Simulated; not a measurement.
# Na7Cl8, PBE: a self-consistent calculation at fixed positions

Program: an electronic-structure code (development build), plane waves with its own PAW datasets. The cell is a crystal's, with a point defect. It was generated, and needn't be a real material.

## Input

Lengths are in Å, energies in eV and positions fractional. Keys for the starting density, mixing and convergence are left out.

```yaml
crystal:
  lattice:
    - [0.0, 5.64282091, 5.64282091]
    - [5.64282091, 0.0, 5.64282091]
    - [5.64282091, 5.64282091, 0.0]
  atoms:
    - { symbol: Na, position: [0.0, 0.0, 0.5] }
    - { symbol: Na, position: [0.0, 0.5, 0.0] }
    - { symbol: Na, position: [0.0, 0.5, 0.5] }
    - { symbol: Na, position: [0.5, 0.0, 0.0] }
    - { symbol: Na, position: [0.5, 0.0, 0.5] }
    - { symbol: Na, position: [0.5, 0.5, 0.0] }
    - { symbol: Na, position: [0.5, 0.5, 0.5] }
    - { symbol: Cl, position: [0.25, 0.25, 0.25] }
    - { symbol: Cl, position: [0.25, 0.25, 0.75], spin: 0.1667 }
    - { symbol: Cl, position: [0.25, 0.75, 0.25], spin: 0.1667 }
    - { symbol: Cl, position: [0.25, 0.75, 0.75], spin: 0.1667 }
    - { symbol: Cl, position: [0.75, 0.25, 0.25], spin: 0.1667 }
    - { symbol: Cl, position: [0.75, 0.25, 0.75], spin: 0.1667 }
    - { symbol: Cl, position: [0.75, 0.75, 0.25], spin: 0.1667 }
    - { symbol: Cl, position: [0.75, 0.75, 0.75] }
kpoints:
  mp_grid: { grid: [3, 3, 3], shift: [0.0, 0.0, 0.0] }
magnetization:
  spin_polarized: true
scf:
  occupations: { method: fermi_dirac }
hamiltonian:
  pseudopotentials: { kind: paw }
  xc: pbe
basis:
  ecutwfc: 420
```

## Result

- Free energy: -19065.2880 eV per cell, -1271.0192 eV per atom (its zero depends on the PAW datasets)
- Energy extrapolated to zero smearing: -19065.1297 eV per cell
- Valence electrons: 119
- k-points at the start of the run: 4
- Spin: collinear, with every site's spin moment under 0.01 μB

Electrons near each atom are the smooth valence density's integral over a sphere (radii in Å: Na 1.40, Cl 1.28). The spheres may overlap, only waves up to 11 Å⁻¹ are summed, and the values aren't ionic charges.

| Atom | Electrons |
|---|---|
| Na 1 | 8.25 |
| Na 2 | 8.25 |
| Na 3 | 8.25 |
| Na 4 | 8.25 |
| Na 5 | 8.25 |
| Na 6 | 8.25 |
| Na 7 | 8.27 |
| Cl 8 | 6.24 |
| Cl 9 | 6.18 |
| Cl 10 | 6.18 |
| Cl 11 | 6.18 |
| Cl 12 | 6.18 |
| Cl 13 | 6.18 |
| Cl 14 | 6.18 |
| Cl 15 | 6.24 |

Long-wave Fourier components of the smooth valence density, as its integral over the cell times exp(-iG·r), in electrons:

| h k l | d, Å | Re | Im |
|---|---|---|---|
| 0 0 1 | 6.516 | -8.12 | 0.00 |
| 0 1 0 | 6.516 | -8.12 | 0.00 |
| 1 0 0 | 6.516 | -8.12 | 0.00 |
| 1 1 1 | 6.516 | -8.12 | 0.00 |
| 0 1 1 | 5.643 | -7.89 | 0.00 |
| 1 0 1 | 5.643 | -7.89 | 0.00 |
| 1 1 0 | 5.643 | -7.89 | 0.00 |
| 0 1 -1 | 3.990 | -7.24 | 0.00 |
| 1 0 -1 | 3.990 | -7.24 | 0.00 |
| 1 1 2 | 3.990 | -7.24 | 0.00 |
| 1 -1 0 | 3.990 | -7.24 | 0.00 |
| 1 2 1 | 3.990 | -7.24 | 0.00 |
| 2 1 1 | 3.990 | -7.24 | 0.00 |
| 0 1 2 | 3.403 | -6.92 | 0.00 |

This state isn't known to be the ground state.
